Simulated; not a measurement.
# TlKSe2, PBE: a self-consistent calculation at fixed positions

Program: an electronic-structure code (development build), plane waves with its own PAW datasets. The cell is a known structure type with other elements put in, at an estimated volume. It was generated, and needn't be a real material.

## Input

Lengths are in Å, energies in eV and positions fractional. Keys for the starting density, mixing and convergence are left out.

```yaml
crystal:
  lattice:
    - [4.208031, 0.0, 0.0]
    - [-2.104015, 3.644266, 0.0]
    - [-2.104015, 1.214752, 7.574835]
  atoms:
    - { symbol: Tl, position: [0.5, 0.5, 0.5] }
    - { symbol: K, position: [0.0, 0.0, 0.0] }
    - { symbol: Se, position: [0.23852, 0.76148, 0.71556] }
    - { symbol: Se, position: [0.76148, 0.23852, 0.28444] }
kpoints:
  mp_grid: { grid: [5, 5, 3], shift: [0.0, 0.0, 0.0] }
magnetization:
  spin_polarized: false
scf:
  occupations: { method: fermi_dirac }
  lower_state_search: "off"
hamiltonian:
  pseudopotentials: { kind: paw }
  xc: pbe
basis:
  ecutwfc: 420
```

## Result

- Free energy: -23922.2903 eV per cell, -5980.5726 eV per atom (its zero depends on the PAW datasets)
- Energy extrapolated to zero smearing: -23922.2830 eV per cell
- Valence electrons: 54
- k-points at the start of the run: 24
- Spin: not polarised

Electrons near each atom are the smooth valence density's integral over a sphere (radii in Å: Tl 1.40, K 1.40, Se 1.40). The spheres may overlap, only waves up to 11 Å⁻¹ are summed, and the values aren't ionic charges.

| Atom | Electrons |
|---|---|
| Tl 1 | 11.11 |
| K 2 | 7.85 |
| Se 3 | 14.94 |
| Se 4 | 14.94 |

Long-wave Fourier components of the smooth valence density, as its integral over the cell times exp(-iG·r), in electrons:

| h k l | d, Å | Re | Im |
|---|---|---|---|
| 0 0 1 | 7.575 | -10.0 | 0.00 |
| 0 0 2 | 3.787 | -8.12 | 0.00 |
| 0 1 0 | 3.598 | -0.56 | 0.00 |
| 1 0 0 | 3.598 | -0.56 | 0.00 |
| 1 -1 -1 | 3.598 | -0.56 | 0.00 |
| 0 1 1 | 3.470 | -9.98 | 0.00 |
| 1 0 -1 | 3.470 | -9.98 | 0.00 |
| 1 -1 0 | 3.470 | -9.98 | 0.00 |
| 1 0 1 | 3.067 | 33.4 | 0.00 |
| 0 1 -1 | 3.067 | 33.4 | 0.00 |
| 1 -1 -2 | 3.067 | 33.4 | 0.00 |
| 0 1 2 | 2.843 | 5.71 | 0.00 |
| 1 0 -2 | 2.843 | 5.71 | 0.00 |
| 1 -1 1 | 2.843 | 5.71 | 0.00 |

This state isn't known to be the ground state.
